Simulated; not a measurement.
# ZrSe, B3LYP: a self-consistent calculation at fixed positions

Program: an electronic-structure code (development build), plane waves with its own PAW datasets. The cell is a known structure type with other elements put in, then strained and with its atoms displaced. It was generated, and needn't be a real material.

## Input

Lengths are in Å, energies in eV and positions fractional. Keys for the starting density, mixing and convergence are left out.

```yaml
crystal:
  lattice:
    - [-0.02129, 2.753196, 2.73731]
    - [2.743233, -0.014934, 2.730954]
    - [2.741871, 2.745478, -0.013572]
  atoms:
    - { symbol: Zr, position: [0.878667, 0.965419, 0.023559] }
    - { symbol: Se, position: [0.495182, 0.419181, 0.606928] }
kpoints:
  mp_grid: { grid: [3, 3, 3], shift: [0, 0, 0] }
magnetization:
  spin_polarized: false
scf:
  occupations: { method: gaussian, width: 0.1801 }
hamiltonian:
  pseudopotentials: { kind: paw }
  xc: b3lyp
basis:
  ecutwfc: 420
```

## Result

The hybrid ran on the mesh above. Its free energy and density were then corrected to a 6×6×6 mesh, by adding the change that a BLYP run showed between the two meshes.

- Free energy: -9675.0058 eV per cell, -4837.5029 eV per atom (its zero depends on the PAW datasets)
- Valence electrons: 28
- k-points at the start of the run: 14
- Spin: not polarised

Electrons near each atom are the smooth valence density's integral over a sphere (radii in Å: Zr 1.40, Se 1.40). The spheres may overlap, only waves up to 11 Å⁻¹ are summed, and the values aren't ionic charges.

| Atom | Electrons |
|---|---|
| Zr 1 | 10.32 |
| Se 2 | 15.63 |

Long-wave Fourier components of the smooth valence density, as its integral over the cell times exp(-iG·r), in electrons:

| h k l | d, Å | Re | Im |
|---|---|---|---|
| 1 0 0 | 3.189 | -6.80 | 4.12 |
| 0 1 0 | 3.179 | -3.75 | -4.18 |
| 0 0 1 | 3.178 | -2.61 | 6.18 |
| 1 1 1 | 3.157 | -6.99 | 6.24 |
| 1 0 1 | 2.757 | 12.5 | -3.06 |
| 0 1 1 | 2.753 | 15.5 | -1.30 |
| 1 1 0 | 2.741 | 11.8 | 9.70 |
| 1 -1 0 | 1.956 | 9.31 | -1.99 |
| 1 0 -1 | 1.950 | 7.67 | 7.30 |
| 0 1 -1 | 1.946 | 5.59 | 8.05 |
| 2 1 1 | 1.941 | 7.46 | 2.16 |
| 1 1 2 | 1.940 | 7.53 | -3.61 |
| 1 2 1 | 1.935 | 8.57 | 5.38 |
| 1 -1 -1 | 1.666 | -4.69 | 0.17 |

This state isn't known to be the ground state.
